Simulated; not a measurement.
# Hf4Ge8, r2SCAN: a self-consistent calculation at fixed positions

Program: an electronic-structure code (development build), plane waves with its own PAW datasets. The cell is strained, with displaced atoms. It was generated, and needn't be a real material.

## Input

Lengths are in Å, energies in eV and positions fractional. Keys for the starting density, mixing and convergence are left out.

```yaml
crystal:
  lattice:
    - [3.83047, 0.109028, 0.104578]
    - [1.597258, -7.456142, -3.909241]
    - [-0.207204, -0.020278, -7.882812]
  atoms:
    - { symbol: Hf, position: [0.10351, 0.784908, 0.481765] }
    - { symbol: Hf, position: [0.098243, 0.789402, 0.983523] }
    - { symbol: Hf, position: [0.897646, 0.218196, 0.022679] }
    - { symbol: Hf, position: [0.907306, 0.206442, 0.531825] }
    - { symbol: Ge, position: [0.749318, 0.499082, 0.130816] }
    - { symbol: Ge, position: [0.755968, 0.491069, 0.61713] }
    - { symbol: Ge, position: [0.268062, 0.499266, 0.374642] }
    - { symbol: Ge, position: [0.253462, 0.516893, 0.874772] }
    - { symbol: Ge, position: [0.45966, 0.097253, 0.320995] }
    - { symbol: Ge, position: [0.446824, 0.120409, 0.80897] }
    - { symbol: Ge, position: [0.572161, 0.872499, 0.200507] }
    - { symbol: Ge, position: [0.564575, 0.895082, 0.681978] }
kpoints:
  mp_grid: { grid: [5, 3, 3], shift: [0.0, 0.0, 0.5] }
magnetization:
  spin_polarized: false
scf:
  occupations: { method: cold, width: 0.0955 }
  lower_state_search: "off"
hamiltonian:
  pseudopotentials: { kind: paw }
  xc: r2scan
basis:
  ecutwfc: 500
```

## Result

- Free energy: -97360.1291 eV per cell, -8113.3441 eV per atom (its zero depends on the PAW datasets)
- Energy extrapolated to zero smearing: -97360.1292 eV per cell
- Valence electrons: 216
- k-points at the start of the run: 23
- Spin: not polarised

Electrons near each atom are the smooth valence density's integral over a sphere (radii in Å: Hf 1.40, Ge 1.40). The spheres may overlap, only waves up to 11 Å⁻¹ are summed, and the values aren't ionic charges.

| Atom | Electrons |
|---|---|
| Hf 1 | 23.93 |
| Hf 2 | 23.89 |
| Hf 3 | 23.84 |
| Hf 4 | 23.95 |
| Ge 5 | 13.04 |
| Ge 6 | 13.03 |
| Ge 7 | 13.06 |
| Ge 8 | 12.99 |
| Ge 9 | 13.19 |
| Ge 10 | 13.13 |
| Ge 11 | 13.13 |
| Ge 12 | 13.18 |

Long-wave Fourier components of the smooth valence density, as the integral over the cell of the density times exp(-iG·r), in electrons:

| h k l | d, Å | Re | Im |
|---|---|---|---|
| 0 1 0 | 7.491 | 9.81 | 1.50 |
| 0 1 1 | 6.979 | 1.32 | 1.70 |
| 0 0 1 | 6.962 | -2.80 | 0.15 |
| 0 2 1 | 4.223 | -0.79 | -0.98 |
| 0 1 -1 | 4.212 | -6.12 | -0.97 |
| 0 1 2 | 3.937 | -9.52 | 0.23 |
| 1 0 0 | 3.755 | 22.5 | 2.13 |
| 0 2 0 | 3.746 | -20.6 | -0.71 |
| 1 1 0 | 3.654 | 21.4 | 1.17 |
| 1 0 -1 | 3.513 | 0.64 | -1.56 |
| 0 2 2 | 3.489 | -46.4 | 4.57 |
| 0 0 2 | 3.481 | 43.1 | -3.23 |
| 1 1 1 | 3.368 | 0.44 | 1.33 |
| 1 -1 -1 | 3.248 | -0.40 | 0.52 |

This state isn't known to be the ground state.
